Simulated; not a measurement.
# Sn3Rh3Er3, a composed functional: a self-consistent calculation at fixed positions

Program: an electronic-structure code (development build), plane waves with its own PAW datasets. The cell matches entry 7222607 of the Crystallography Open Database, at 1.002 times its volume per atom.

## Input

Lengths are in Å, energies in eV and positions fractional. Keys for the starting density, mixing and convergence are left out.

```yaml
crystal:
  lattice:
    - [7.53923756, 0.0, 0.0]
    - [-3.76961878, 6.52917189, 0.0]
    - [0.0, 0.0, 3.7246816]
  atoms:
    - { symbol: Sn, position: [0.2642, 0.0, 0.5] }
    - { symbol: Sn, position: [0.7358, 0.7358, 0.5] }
    - { symbol: Sn, position: [0.0, 0.2642, 0.5] }
    - { symbol: Rh, position: [0.6667, 0.3333, 0.5] }
    - { symbol: Rh, position: [0.3333, 0.6667, 0.5] }
    - { symbol: Er, position: [0.59722, 0.0, 0.0] }
    - { symbol: Er, position: [0.40278, 0.40278, 0.0] }
    - { symbol: Er, position: [0.0, 0.59722, 0.0] }
    - { symbol: Rh, position: [0.0, 0.0, 0.0] }
kpoints:
  mp_grid: { grid: [3, 3, 5], shift: [0.0, 0.0, 0.5] }
magnetization:
  spin_polarized: false
scf:
  occupations: { method: cold, width: 0.1556 }
  lower_state_search: "off"
hamiltonian:
  pseudopotentials: { kind: paw }
  xc: { exchange: slater, correlation: pbe }
basis:
  ecutwfc: 420
```

## Result

- Free energy: -71508.8281 eV per cell, -7945.4253 eV per atom (its zero depends on the PAW datasets)
- Energy extrapolated to zero smearing: -71508.8482 eV per cell
- Valence electrons: 159
- k-points at the start of the run: 12
- Spin: not polarised

Electrons near each atom are the smooth valence density's integral over a sphere (radii in Å: Sn 1.40, Rh 1.40, Er 1.40). The spheres may overlap, only waves up to 11 Å⁻¹ are summed, and the values aren't ionic charges.

| Atom | Electrons |
|---|---|
| Sn 1 | 12.40 |
| Sn 2 | 12.40 |
| Sn 3 | 12.40 |
| Rh 4 | 16.24 |
| Rh 5 | 16.24 |
| Er 6 | 20.08 |
| Er 7 | 20.09 |
| Er 8 | 20.08 |
| Rh 9 | 16.38 |

Long-wave Fourier components of the smooth valence density, as its integral over the cell times exp(-iG·r), in electrons:

| h k l | d, Å | Re | Im |
|---|---|---|---|
| 0 1 0 | 6.529 | -2.59 | 0.00 |
| 1 0 0 | 6.529 | -2.59 | 0.00 |
| 1 -1 0 | 6.529 | -2.61 | 0.00 |
| 1 1 0 | 3.770 | 5.10 | 13.5 |
| 1 -2 0 | 3.770 | 5.09 | 13.5 |
| 2 -1 0 | 3.770 | 5.09 | -13.5 |
| 0 0 1 | 3.725 | 8.01 | 0.00 |
| 0 2 0 | 3.265 | 17.3 | 0.00 |
| 2 0 0 | 3.265 | 17.3 | 0.00 |
| 2 -2 0 | 3.265 | 17.3 | 0.00 |
| 0 1 1 | 3.235 | 5.93 | 0.00 |
| 0 1 -1 | 3.235 | 5.93 | 0.00 |
| 1 0 1 | 3.235 | 5.93 | 0.00 |
| 1 0 -1 | 3.235 | 5.93 | 0.00 |

This state isn't known to be the ground state.
